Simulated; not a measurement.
# HgAsBr2, r2SCAN: a self-consistent calculation at fixed positions

Program: an electronic-structure code (development build), plane waves with its own PAW datasets. The cell is a known structure type with other elements put in, at an estimated volume. It was generated, and needn't be a real material.

## Input

Lengths are in Å, energies in eV and positions fractional. Keys for the starting density, mixing and convergence are left out.

```yaml
crystal:
  lattice:
    - [4.121625, 0.0, 0.0]
    - [-2.060812, 3.569432, 0.0]
    - [-2.060812, 1.189807, 7.150466]
  atoms:
    - { symbol: Hg, position: [0.5, 0.5, 0.5] }
    - { symbol: As, position: [0.0, 0.0, 0.0] }
    - { symbol: Br, position: [0.26, 0.74, 0.78] }
    - { symbol: Br, position: [0.74, 0.26, 0.22] }
kpoints:
  mp_grid: { grid: [5, 5, 3], shift: [0.0, 0.0, 0.5] }
magnetization:
  spin_polarized: false
scf:
  occupations: { method: fermi_dirac }
  lower_state_search: "off"
hamiltonian:
  pseudopotentials: { kind: paw }
  xc: r2scan
basis:
  ecutwfc: 500
```

## Result

- Free energy: -24277.2016 eV per cell, -6069.3004 eV per atom (its zero depends on the PAW datasets)
- Energy extrapolated to zero smearing: -24277.1515 eV per cell
- Valence electrons: 49
- k-points at the start of the run: 24
- Spin: not polarised

Electrons near each atom are the smooth valence density's integral over a sphere (radii in Å: Hg 1.40, As 1.40, Br 1.40). The spheres may overlap, only waves up to 11 Å⁻¹ are summed, and the values aren't ionic charges.

| Atom | Electrons |
|---|---|
| Hg 1 | 18.54 |
| As 2 | 13.58 |
| Br 3 | 6.01 |
| Br 4 | 6.01 |

Long-wave Fourier components of the smooth valence density, as its integral over the cell times exp(-iG·r), in electrons:

| h k l | d, Å | Re | Im |
|---|---|---|---|
| 0 0 1 | 7.151 | -2.32 | 0.00 |
| 0 0 2 | 3.575 | 18.3 | 0.00 |
| 1 0 0 | 3.521 | -3.66 | 0.00 |
| 0 1 0 | 3.521 | -3.66 | 0.00 |
| 1 -1 -1 | 3.521 | -3.66 | 0.00 |
| 0 1 1 | 3.387 | 17.6 | 0.00 |
| 1 0 -1 | 3.387 | 17.6 | 0.00 |
| 1 -1 0 | 3.387 | 17.6 | 0.00 |
| 0 1 -1 | 2.971 | 27.7 | 0.00 |
| 1 0 1 | 2.971 | 27.7 | 0.00 |
| 1 -1 -2 | 2.971 | 27.7 | 0.00 |
| 1 -1 1 | 2.744 | -3.73 | 0.00 |
| 0 1 2 | 2.744 | -3.73 | 0.00 |
| 1 0 -2 | 2.744 | -3.73 | 0.00 |

This state isn't known to be the ground state.
